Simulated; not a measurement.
# Sn2InAu2, PBE: a self-consistent calculation at fixed positions

Program: an electronic-structure code (development build), plane waves with its own PAW datasets. The system is an isolated atom, molecule or cluster in a periodic box.

## Input

Lengths are in Å, energies in eV and positions fractional. Keys for the starting density, mixing and convergence are left out.

```yaml
crystal:
  lattice:
    - [11.487675, 0.0, 0.0]
    - [0.0, 11.8181, 0.0]
    - [0.0, 0.0, 11.629632]
  atoms:
    - { symbol: Sn, position: [0.630385661, 0.679368757, 0.63063916], spin: 0.2 }
    - { symbol: In, position: [0.511644908, 0.500734932, 0.514752927], spin: 0.2 }
    - { symbol: Sn, position: [0.399852079, 0.631338019, 0.339489821], spin: 0.2 }
    - { symbol: Au, position: [0.655060031, 0.320631243, 0.439810639], spin: 0.2 }
    - { symbol: Au, position: [0.344939969, 0.375199882, 0.660510179], spin: 0.2 }
kpoints:
  mp_grid: { grid: [1, 1, 1], shift: [0.0, 0.0, 0.0] }
magnetization:
  spin_polarized: true
scf:
  occupations: { method: fermi_dirac }
hamiltonian:
  pseudopotentials: { kind: paw }
  xc: pbe
basis:
  ecutwfc: 420
```

## Result

- Free energy: -43937.3205 eV per cell, -8787.4641 eV per atom (its zero depends on the PAW datasets)
- Energy extrapolated to zero smearing: -43937.2056 eV per cell
- Valence electrons: 79
- k-points at the start of the run: 1
- Spin: collinear
- Total spin moment of the cell: about 2.0 μB

Electrons near each atom are the smooth valence density's integral over a sphere (radii in Å: Sn 1.40, In 1.40, Au 1.40). The spheres may overlap, only waves up to 11 Å⁻¹ are summed, and the values aren't ionic charges. The spin moments are the program's own, from other spheres that don't overlap.

| Atom | Electrons | Spin moment, μB |
|---|---|---|
| Sn 1 | 11.99 | 0.26 |
| In 2 | 11.38 | 0.03 |
| Sn 3 | 11.99 | 0.27 |
| Au 4 | 17.66 | 0.04 |
| Au 5 | 17.64 | 0.04 |

Long-wave Fourier components of the smooth valence density, as its integral over the cell times exp(-iG·r), in electrons:

| h k l | d, Å | Re | Im |
|---|---|---|---|
| 0 1 0 | 11.818 | -48.1 | -8.04 |
| 0 0 1 | 11.630 | -55.5 | 8.45 |
| 1 0 0 | 11.488 | -52.9 | 2.77 |
| 0 1 1 | 8.289 | 38.3 | 3.18 |
| 0 1 -1 | 8.289 | 29.8 | 14.6 |
| 1 1 0 | 8.237 | 34.0 | 5.07 |
| 1 -1 0 | 8.237 | 33.9 | 3.55 |
| 1 0 1 | 8.173 | 42.6 | -12.6 |
| 1 0 -1 | 8.173 | 33.1 | -5.47 |
| 1 1 1 | 6.722 | -35.8 | -22.8 |
| 1 1 -1 | 6.722 | -21.6 | 19.6 |
| 1 -1 1 | 6.722 | -21.7 | 29.7 |
| 1 -1 -1 | 6.722 | -20.2 | -21.9 |
| 0 2 0 | 5.909 | -7.72 | 8.96 |

This state isn't known to be the ground state.
